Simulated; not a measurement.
# Au5K, LDA with spin-orbit coupling: a self-consistent calculation at fixed positions

Program: an electronic-structure code (development build), plane waves with its own PAW datasets. The cell matches entry 1510565 of the Crystallography Open Database, at 1.008 times its volume per atom.

## Input

Lengths are in Å, energies in eV and positions fractional. Keys for the starting density, mixing and convergence are left out.

```yaml
crystal:
  lattice:
    - [2.83908, 4.917428, 0.0]
    - [-2.83908, 4.917428, 0.0]
    - [0.0, 0.0, 4.495001]
  atoms:
    - { symbol: Au, position: [0.5, 0.5, 0.5] }
    - { symbol: Au, position: [0.5, 0.0, 0.5] }
    - { symbol: Au, position: [0.0, 0.5, 0.5] }
    - { symbol: Au, position: [0.3333, 0.3334, 0.0] }
    - { symbol: Au, position: [0.6666, 0.6667, 0.0] }
    - { symbol: K, position: [0.0, 0.0, 0.0] }
kpoints:
  mp_grid: { grid: [4, 4, 4], shift: [0.0, 0.0, 0.5] }
magnetization:
  noncollinear: true
  spin_orbit: true
scf:
  occupations: { method: fermi_dirac }
hamiltonian:
  pseudopotentials: { kind: paw_fr }
  xc: lda
basis:
  ecutwfc: 420
```

## Result

- Free energy: -66002.2055 eV per cell, -11000.3676 eV per atom (its zero depends on the PAW datasets)
- Energy extrapolated to zero smearing: -66002.1693 eV per cell
- Valence electrons: 104
- k-points at the start of the run: 14
- Spin: spinor wavefunctions, with every site's spin moment under 0.01 μB

Electrons near each atom are the smooth valence density's integral over a sphere (radii in Å: Au 1.40, K 1.40). The spheres may overlap, only waves up to 11 Å⁻¹ are summed, and the values aren't ionic charges.

| Atom | Electrons |
|---|---|
| Au 1 | 17.86 |
| Au 2 | 17.87 |
| Au 3 | 17.87 |
| Au 4 | 17.86 |
| Au 5 | 17.86 |
| K 6 | 7.88 |

Long-wave Fourier components of the smooth valence density, as its integral over the cell times exp(-iG·r), in electrons:

| h k l | d, Å | Re | Im |
|---|---|---|---|
| 0 1 0 | 4.917 | -24.4 | 0.00 |
| 1 0 0 | 4.917 | -24.4 | 0.00 |
| 1 1 0 | 4.917 | -24.4 | 0.00 |
| 0 0 1 | 4.495 | -8.37 | 0.00 |
| 0 1 1 | 3.318 | 5.46 | 0.00 |
| 0 1 -1 | 3.318 | 5.46 | 0.00 |
| 1 0 1 | 3.318 | 5.46 | 0.00 |
| 1 0 -1 | 3.318 | 5.46 | 0.00 |
| 1 1 1 | 3.318 | 5.47 | 0.00 |
| 1 1 -1 | 3.318 | 5.47 | 0.00 |
| 1 -1 0 | 2.839 | 15.8 | 0.01 |
| 1 2 0 | 2.839 | 15.8 | -0.01 |
| 2 1 0 | 2.839 | 15.8 | 0.01 |
| 0 2 0 | 2.459 | 23.0 | 0.01 |

This state isn't known to be the ground state.
